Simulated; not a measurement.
# Pt4Sb8, r2SCAN: a self-consistent calculation at fixed positions

Program: an electronic-structure code (development build), plane waves with its own PAW datasets. The cell is a known structure type with other elements put in, at an estimated volume. It was generated, and needn't be a real material.

## Input

Lengths are in Å, energies in eV and positions fractional. Keys for the starting density, mixing and convergence are left out.

```yaml
crystal:
  lattice:
    - [6.53423, 0.0, 0.0]
    - [0.0, 6.53423, 0.0]
    - [0.0, 0.0, 6.53423]
  atoms:
    - { symbol: Pt, position: [0.0, 0.0, 0.0] }
    - { symbol: Pt, position: [0.5, 0.0, 0.5] }
    - { symbol: Pt, position: [0.5, 0.5, 0.0] }
    - { symbol: Pt, position: [0.0, 0.5, 0.5] }
    - { symbol: Sb, position: [0.376, 0.376, 0.376] }
    - { symbol: Sb, position: [0.124, 0.624, 0.876] }
    - { symbol: Sb, position: [0.876, 0.124, 0.624] }
    - { symbol: Sb, position: [0.624, 0.876, 0.124] }
    - { symbol: Sb, position: [0.624, 0.624, 0.624] }
    - { symbol: Sb, position: [0.876, 0.376, 0.124] }
    - { symbol: Sb, position: [0.124, 0.876, 0.376] }
    - { symbol: Sb, position: [0.376, 0.124, 0.876] }
kpoints:
  mp_grid: { grid: [3, 3, 3], shift: [0.0, 0.0, 0.0] }
magnetization:
  spin_polarized: false
scf:
  occupations: { method: fermi_dirac }
  lower_state_search: "off"
hamiltonian:
  pseudopotentials: { kind: paw }
  xc: r2scan
basis:
  ecutwfc: 500
```

## Result

- Free energy: -102146.3553 eV per cell, -8512.1963 eV per atom (its zero depends on the PAW datasets)
- Energy extrapolated to zero smearing: -102146.3144 eV per cell
- Valence electrons: 192
- k-points at the start of the run: 4
- Spin: not polarised

Electrons near each atom are the smooth valence density's integral over a sphere (radii in Å: Pt 1.40, Sb 1.40). The spheres may overlap, only waves up to 11 Å⁻¹ are summed, and the values aren't ionic charges.

| Atom | Electrons |
|---|---|
| Pt 1 | 17.12 |
| Pt 2 | 17.12 |
| Pt 3 | 17.12 |
| Pt 4 | 17.12 |
| Sb 5 | 13.15 |
| Sb 6 | 13.15 |
| Sb 7 | 13.15 |
| Sb 8 | 13.15 |
| Sb 9 | 13.15 |
| Sb 10 | 13.15 |
| Sb 11 | 13.15 |
| Sb 12 | 13.15 |

Long-wave Fourier components of the smooth valence density, as its integral over the cell times exp(-iG·r), in electrons:

| h k l | d, Å | Re | Im |
|---|---|---|---|
| 1 1 1 | 3.772 | 21.8 | 0.00 |
| 1 1 -1 | 3.772 | 21.8 | 0.00 |
| 1 -1 1 | 3.772 | 21.8 | 0.00 |
| 1 -1 -1 | 3.772 | 21.8 | 0.00 |
| 0 0 2 | 3.267 | 48.0 | 0.00 |
| 0 2 0 | 3.267 | 48.0 | 0.00 |
| 2 0 0 | 3.267 | 48.0 | 0.00 |
| 0 2 1 | 2.922 | 48.6 | 0.00 |
| 0 2 -1 | 2.922 | -48.6 | 0.00 |
| 1 0 2 | 2.922 | 48.6 | 0.00 |
| 1 0 -2 | 2.922 | -48.6 | 0.00 |
| 2 1 0 | 2.922 | 48.6 | 0.00 |
| 2 -1 0 | 2.922 | -48.6 | 0.00 |
| 1 1 2 | 2.668 | -31.9 | 0.00 |

This state isn't known to be the ground state.
